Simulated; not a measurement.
# Na2N4P2, PBE: a self-consistent calculation at fixed positions

Program: an electronic-structure code (development build), plane waves with its own PAW datasets. The cell is strained, with displaced atoms. It was generated, and needn't be a real material.

## Input

Lengths are in Å, energies in eV and positions fractional. Keys for the starting density, mixing and convergence are left out.

```yaml
crystal:
  lattice:
    - [-2.732871, 2.348709, 3.45366]
    - [2.519182, -2.449619, 3.373277]
    - [2.560744, 2.277491, -3.525582]
  atoms:
    - { symbol: Na, position: [0.499667, 0.490477, 0.992317] }
    - { symbol: Na, position: [0.264675, 0.764464, 0.522903] }
    - { symbol: "N", position: [0.364374, 0.242211, 0.369818] }
    - { symbol: "N", position: [0.737271, 0.119897, 0.133384] }
    - { symbol: "N", position: [0.882763, 0.012016, 0.621659] }
    - { symbol: "N", position: [0.015285, 0.628914, 0.892732] }
    - { symbol: P, position: [0.012263, 0.007765, 0.00698] }
    - { symbol: P, position: [0.748019, 0.244884, 0.501356] }
kpoints:
  mp_grid: { grid: [5, 5, 6], shift: [0.5, 0.0, 0.5] }
magnetization:
  spin_polarized: false
scf:
  occupations: { method: fermi_dirac }
  lower_state_search: "off"
hamiltonian:
  pseudopotentials: { kind: paw }
  xc: pbe
basis:
  ecutwfc: 420
```

## Result

- Free energy: -6022.6078 eV per cell, -752.8260 eV per atom (its zero depends on the PAW datasets)
- Energy extrapolated to zero smearing: -6022.6078 eV per cell
- Valence electrons: 48
- k-points at the start of the run: 75
- Spin: not polarised

Electrons near each atom are the smooth valence density's integral over a sphere (radii in Å: Na 1.40, N 1.02, P 1.39). The spheres may overlap, only waves up to 11 Å⁻¹ are summed, and the values aren't ionic charges.

| Atom | Electrons |
|---|---|
| Na 1 | 8.58 |
| Na 2 | 8.66 |
| N 3 | 5.67 |
| N 4 | 5.30 |
| N 5 | 5.52 |
| N 6 | 5.39 |
| P 7 | 8.12 |
| P 8 | 8.49 |

Long-wave Fourier components of the smooth valence density, as the integral over the cell of the density times exp(-iG·r), in electrons:

| h k l | d, Å | Re | Im |
|---|---|---|---|
| 1 0 -1 | 4.192 | -1.51 | 0.55 |
| 0 1 0 | 3.947 | 0.42 | -0.04 |
| 0 1 -1 | 3.883 | -1.15 | -0.14 |
| 1 0 0 | 3.764 | -1.57 | -1.78 |
| 1 -1 0 | 3.541 | -0.39 | -0.23 |
| 1 1 -1 | 3.407 | -0.84 | 0.08 |
| 0 0 1 | 3.294 | 0.25 | 0.62 |
| 1 -1 -1 | 2.531 | 8.23 | -0.19 |
| 2 0 -1 | 2.478 | 14.4 | -10.2 |
| 1 1 -2 | 2.449 | 13.6 | 8.94 |
| 0 2 -1 | 2.433 | 14.0 | -7.41 |
| 1 -1 1 | 2.308 | 7.15 | -1.31 |
| 1 1 0 | 2.295 | 12.9 | 6.76 |
| 2 -1 -1 | 2.198 | -3.06 | -10.5 |

This state isn't known to be the ground state.
